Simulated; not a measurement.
# Pt, PBE: a self-consistent calculation at fixed positions

Program: an electronic-structure code (development build), plane waves with its own PAW datasets. The system is an isolated atom, molecule or cluster in a periodic box.

## Input

Lengths are in Å, energies in eV and positions fractional. Keys for the starting density, mixing and convergence are left out.

```yaml
crystal:
  lattice:
    - [5.752838, 0.0, 0.0]
    - [0.0, 6.472778, 0.0]
    - [0.0, 0.0, 6.49643]
  atoms:
    - { symbol: Pt, position: [0.252101, 0.243942, 0.887584] }
kpoints:
  mp_grid: { grid: [1, 1, 1], shift: [0.0, 0.0, 0.0] }
magnetization:
  spin_polarized: false
scf:
  occupations: { method: fermi_dirac }
  lower_state_search: "off"
hamiltonian:
  pseudopotentials: { kind: paw }
  xc: pbe
basis:
  ecutwfc: 420
```

## Result

- Free energy: -12517.5935 eV per cell, -12517.5935 eV per atom (its zero depends on the PAW datasets)
- Energy extrapolated to zero smearing: -12517.3762 eV per cell
- Valence electrons: 18
- k-points at the start of the run: 1
- Spin: not polarised

Electrons near each atom are the smooth valence density's integral over a sphere (radii in Å: Pt 1.40). The spheres may overlap, only waves up to 11 Å⁻¹ are summed, and the values aren't ionic charges.

| Atom | Electrons |
|---|---|
| Pt 1 | 16.44 |

Long-wave Fourier components of the smooth valence density, as its integral over the cell times exp(-iG·r), in electrons:

| h k l | d, Å | Re | Im |
|---|---|---|---|
| 0 0 1 | 6.496 | 12.1 | 10.4 |
| 0 1 0 | 6.473 | 0.61 | -15.9 |
| 1 0 0 | 5.753 | -0.20 | -15.4 |
| 0 1 1 | 4.585 | 9.67 | -10.5 |
| 0 1 -1 | 4.585 | -8.84 | -11.2 |
| 1 0 1 | 4.307 | 8.84 | -10.6 |
| 1 0 -1 | 4.307 | -9.12 | -10.4 |
| 1 1 0 | 4.300 | -13.8 | -0.34 |
| 1 -1 0 | 4.300 | 13.8 | -0.71 |
| 1 1 1 | 3.586 | -9.29 | -8.34 |
| 1 1 -1 | 3.586 | -9.70 | 7.87 |
| 1 -1 1 | 3.586 | 9.90 | 7.61 |
| 1 -1 -1 | 3.586 | 9.07 | -8.58 |
| 0 0 2 | 3.248 | 1.84 | 11.5 |

This state isn't known to be the ground state.
